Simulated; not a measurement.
# PIr2, PBE: a self-consistent calculation at fixed positions

Program: an electronic-structure code (development build), plane waves with its own PAW datasets. The cell is strained, with displaced atoms. It was generated, and needn't be a real material.

## Input

Lengths are in Å, energies in eV and positions fractional. Keys for the starting density, mixing and convergence are left out.

```yaml
crystal:
  lattice:
    - [0.071913, 2.752007, 2.703737]
    - [2.83386, 0.017752, 2.757899]
    - [2.848927, 2.821236, 0.002685]
  atoms:
    - { symbol: P, position: [0.028265, 0.045591, 0.926986] }
    - { symbol: Ir, position: [0.235598, 0.229387, 0.290832] }
    - { symbol: Ir, position: [0.799978, 0.761016, 0.652079] }
kpoints:
  mp_grid: { grid: [6, 6, 6], shift: [0.0, 0.0, 0.0] }
magnetization:
  spin_polarized: false
scf:
  occupations: { method: fermi_dirac }
  lower_state_search: "off"
hamiltonian:
  pseudopotentials: { kind: paw }
  xc: pbe
basis:
  ecutwfc: 420
```

## Result

- Free energy: -24625.8525 eV per cell, -8208.6175 eV per atom (its zero depends on the PAW datasets)
- Energy extrapolated to zero smearing: -24625.8260 eV per cell
- Valence electrons: 39
- k-points at the start of the run: 112
- Spin: not polarised

Electrons near each atom are the smooth valence density's integral over a sphere (radii in Å: P 1.39, Ir 1.40). The spheres may overlap, only waves up to 11 Å⁻¹ are summed, and the values aren't ionic charges.

| Atom | Electrons |
|---|---|
| P 1 | 6.09 |
| Ir 2 | 16.59 |
| Ir 3 | 16.49 |

Long-wave Fourier components of the smooth valence density, as its integral over the cell times exp(-iG·r), in electrons:

| h k l | d, Å | Re | Im |
|---|---|---|---|
| 1 1 1 | 3.233 | 4.88 | 0.28 |
| 0 0 1 | 3.229 | -7.14 | -0.71 |
| 0 1 0 | 3.208 | 4.01 | -0.50 |
| 1 0 0 | 3.124 | 6.00 | -0.81 |
| 0 1 1 | 2.804 | -15.6 | -3.36 |
| 1 0 1 | 2.776 | -16.4 | -0.74 |
| 1 1 0 | 2.729 | -15.9 | 0.70 |
| 1 1 2 | 2.005 | 9.46 | 2.74 |
| 1 2 1 | 1.976 | 11.3 | 1.32 |
| 0 1 -1 | 1.965 | 9.45 | -1.56 |
| 1 -1 0 | 1.943 | 10.9 | -1.48 |
| 1 0 -1 | 1.935 | 8.32 | -2.56 |
| 2 1 1 | 1.928 | 10.8 | -0.20 |
| 1 2 2 | 1.707 | -3.64 | -1.14 |

This state isn't known to be the ground state.
